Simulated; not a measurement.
# BSi2Ni6, a composed functional: a self-consistent calculation at fixed positions

Program: an electronic-structure code (development build), plane waves with its own PAW datasets. The cell is strained, with displaced atoms. It was generated, and needn't be a real material.

## Input

Lengths are in Å, energies in eV and positions fractional. Keys for the starting density, mixing and convergence are left out.

```yaml
crystal:
  lattice:
    - [6.015111, -0.023373, 0.036796]
    - [-3.027797, 5.335328, -0.09381]
    - [0.017449, -0.041292, 2.919369]
  atoms:
    - { symbol: B, position: [0.011296, 0.010373, 0.514051] }
    - { symbol: Si, position: [0.340221, 0.673719, 0.99535] }
    - { symbol: Si, position: [0.683698, 0.353989, 0.011876] }
    - { symbol: Ni, position: [0.609055, 0.007116, 0.500043] }
    - { symbol: Ni, position: [0.397123, 0.401248, 0.488825] }
    - { symbol: Ni, position: [0.996268, 0.609048, 0.51431] }
    - { symbol: Ni, position: [0.23073, 0.996144, 0.016492] }
    - { symbol: Ni, position: [0.756667, 0.758348, 0.010715] }
    - { symbol: Ni, position: [0.998217, 0.242108, 0.990511] }
kpoints:
  mp_grid: { grid: [4, 4, 6], shift: [0.0, 0.0, 0.0] }
magnetization:
  spin_polarized: false
scf:
  occupations: { method: gaussian, width: 0.0544 }
  lower_state_search: "off"
hamiltonian:
  pseudopotentials: { kind: paw }
  xc: { exchange: { pbe: 0.72, slater: 0.28 }, correlation: vwn5 }
basis:
  ecutwfc: 420
```

## Result

- Free energy: -36497.1227 eV per cell, -4055.2359 eV per atom (its zero depends on the PAW datasets)
- Energy extrapolated to zero smearing: -36497.1193 eV per cell
- Valence electrons: 119
- k-points at the start of the run: 52
- Spin: not polarised

Electrons near each atom are the smooth valence density's integral over a sphere (radii in Å: B 1.15, Si 1.40, Ni 1.38). The spheres may overlap, only waves up to 11 Å⁻¹ are summed, and the values aren't ionic charges.

| Atom | Electrons |
|---|---|
| B 1 | 3.13 |
| Si 2 | 3.95 |
| Si 3 | 4.01 |
| Ni 4 | 18.03 |
| Ni 5 | 18.10 |
| Ni 6 | 18.20 |
| Ni 7 | 18.28 |
| Ni 8 | 18.29 |
| Ni 9 | 18.30 |

Long-wave Fourier components of the smooth valence density, as its integral over the cell times exp(-iG·r), in electrons:

| h k l | d, Å | Re | Im |
|---|---|---|---|
| 0 1 0 | 5.322 | 7.84 | 0.60 |
| 1 -1 0 | 5.253 | 9.08 | -0.25 |
| 1 0 0 | 5.220 | 9.43 | 1.20 |
| 1 -2 0 | 3.066 | -28.6 | 3.05 |
| 1 1 0 | 3.046 | -24.2 | 4.09 |
| 2 -1 0 | 3.007 | -26.5 | -6.82 |
| 0 0 1 | 2.918 | 0.65 | -1.16 |
| 0 2 0 | 2.661 | 7.33 | -0.93 |
| 2 -2 0 | 2.627 | 6.24 | -0.20 |
| 2 0 0 | 2.610 | 6.76 | -1.38 |
| 0 1 -1 | 2.590 | 19.1 | 1.72 |
| 1 -1 1 | 2.578 | 18.3 | -2.05 |
| 1 0 -1 | 2.551 | 21.0 | -2.81 |
| 1 0 1 | 2.543 | 19.1 | 2.19 |

This state isn't known to be the ground state.
